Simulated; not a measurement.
# Os2Ga4, PBE: a self-consistent calculation at fixed positions

Program: an electronic-structure code (development build), plane waves with its own PAW datasets. The cell is a slab in vacuum. It was generated, and needn't be a real material.

## Input

Lengths are in Å, energies in eV and positions fractional. Keys for the starting density, mixing and convergence are left out.

```yaml
crystal:
  lattice:
    - [4.731677, 0.0, 0.0]
    - [-1.271837, -4.853766, 0.0]
    - [0.0, 0.0, 19.89863584]
  atoms:
    - { symbol: Os, position: [0.090697, 0.909319, 0.44210705] }
    - { symbol: Os, position: [0.722344, 0.333503, 0.48825404] }
    - { symbol: Ga, position: [0.052052, 0.627752, 0.57283504] }
    - { symbol: Ga, position: [0.576745, 0.768399, 0.50516939] }
    - { symbol: Ga, position: [0.18509, 0.163357, 0.54427656] }
    - { symbol: Ga, position: [0.211162, 0.435602, 0.42716496] }
kpoints:
  mp_grid: { grid: [4, 4, 1], shift: [0.5, 0.0, 0.0] }
magnetization:
  spin_polarized: false
scf:
  occupations: { method: methfessel_paxton, width: 0.0227 }
  lower_state_search: "off"
hamiltonian:
  pseudopotentials: { kind: paw }
  xc: pbe
efield:
  axis: 3
  dipole_correction: true
basis:
  ecutwfc: 420
```

## Result

- Free energy: -37896.3026 eV per cell, -6316.0504 eV per atom (its zero depends on the PAW datasets)
- Energy extrapolated to zero smearing: -37896.3027 eV per cell
- Valence electrons: 84
- k-points at the start of the run: 8
- Spin: not polarised

Electrons near each atom are the smooth valence density's integral over a sphere (radii in Å: Os 1.40, Ga 1.40). The spheres may overlap, only waves up to 11 Å⁻¹ are summed, and the values aren't ionic charges.

| Atom | Electrons |
|---|---|
| Os 1 | 14.67 |
| Os 2 | 14.74 |
| Ga 3 | 12.02 |
| Ga 4 | 12.18 |
| Ga 5 | 12.24 |
| Ga 6 | 12.22 |

Long-wave Fourier components of the smooth valence density, as its integral over the cell times exp(-iG·r), in electrons:

| h k l | d, Å | Re | Im |
|---|---|---|---|
| 0 0 1 | 19.899 | -78.8 | -2.84 |
| 0 0 2 | 9.949 | 64.4 | 4.91 |
| 0 0 3 | 6.633 | -44.7 | -5.73 |
| 0 0 4 | 4.975 | 24.1 | 5.15 |
| 0 1 0 | 4.854 | -6.47 | 0.91 |
| 0 1 1 | 4.715 | 3.95 | -1.11 |
| 0 1 -1 | 4.715 | 7.11 | 0.12 |
| 1 0 0 | 4.577 | 15.8 | -13.4 |
| 1 0 1 | 4.461 | -15.5 | 11.8 |
| 1 0 -1 | 4.461 | -11.6 | 10.4 |
| 0 1 2 | 4.362 | -0.51 | 0.41 |
| 0 1 -2 | 4.362 | -5.53 | -1.53 |
| 1 0 2 | 4.158 | 10.4 | -6.10 |
| 1 0 -2 | 4.158 | 4.20 | -3.68 |

This state isn't known to be the ground state.
